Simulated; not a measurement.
# GeHfI3, r2SCAN: a self-consistent calculation at fixed positions

Program: an electronic-structure code (development build), plane waves with its own PAW datasets. The cell is a known structure type with other elements put in, at an estimated volume. It was generated, and needn't be a real material.

## Input

Lengths are in Å, energies in eV and positions fractional. Keys for the starting density, mixing and convergence are left out.

```yaml
crystal:
  lattice:
    - [5.685211, 0.0, 0.0]
    - [0.0, 5.685211, 0.0]
    - [0.0, 0.0, 5.685211]
  atoms:
    - { symbol: Ge, position: [0.0, 0.0, 0.0] }
    - { symbol: Hf, position: [0.5, 0.5, 0.5] }
    - { symbol: I, position: [0.5, 0.0, 0.0] }
    - { symbol: I, position: [0.0, 0.5, 0.0] }
    - { symbol: I, position: [0.0, 0.0, 0.5] }
kpoints:
  mp_grid: { grid: [3, 3, 3], shift: [0.0, 0.0, 0.0] }
magnetization:
  spin_polarized: false
scf:
  occupations: { method: fermi_dirac }
  lower_state_search: "off"
hamiltonian:
  pseudopotentials: { kind: paw }
  xc: r2scan
basis:
  ecutwfc: 500
```

## Result

- Free energy: -42616.3554 eV per cell, -8523.2711 eV per atom (its zero depends on the PAW datasets)
- Energy extrapolated to zero smearing: -42616.2417 eV per cell
- Valence electrons: 91
- k-points at the start of the run: 4
- Spin: not polarised

Electrons near each atom are the smooth valence density's integral over a sphere (radii in Å: Ge 1.40, Hf 1.40, I 1.40). The spheres may overlap, only waves up to 11 Å⁻¹ are summed, and the values aren't ionic charges.

| Atom | Electrons |
|---|---|
| Ge 1 | 12.71 |
| Hf 2 | 23.43 |
| I 3 | 15.03 |
| I 4 | 15.03 |
| I 5 | 15.03 |

Long-wave Fourier components of the smooth valence density, as its integral over the cell times exp(-iG·r), in electrons:

| h k l | d, Å | Re | Im |
|---|---|---|---|
| 0 0 1 | 5.685 | 4.11 | 0.00 |
| 0 1 0 | 5.685 | 4.11 | 0.00 |
| 1 0 0 | 5.685 | 4.11 | 0.00 |
| 0 1 1 | 4.020 | 18.5 | 0.00 |
| 0 1 -1 | 4.020 | 18.5 | 0.00 |
| 1 0 1 | 4.020 | 18.5 | 0.00 |
| 1 0 -1 | 4.020 | 18.5 | 0.00 |
| 1 1 0 | 4.020 | 18.5 | 0.00 |
| 1 -1 0 | 4.020 | 18.5 | 0.00 |
| 1 1 1 | 3.282 | -40.7 | 0.00 |
| 1 1 -1 | 3.282 | -40.7 | 0.00 |
| 1 -1 1 | 3.282 | -40.7 | 0.00 |
| 1 -1 -1 | 3.282 | -40.7 | 0.00 |
| 0 0 2 | 2.843 | 54.9 | 0.00 |

This state isn't known to be the ground state.
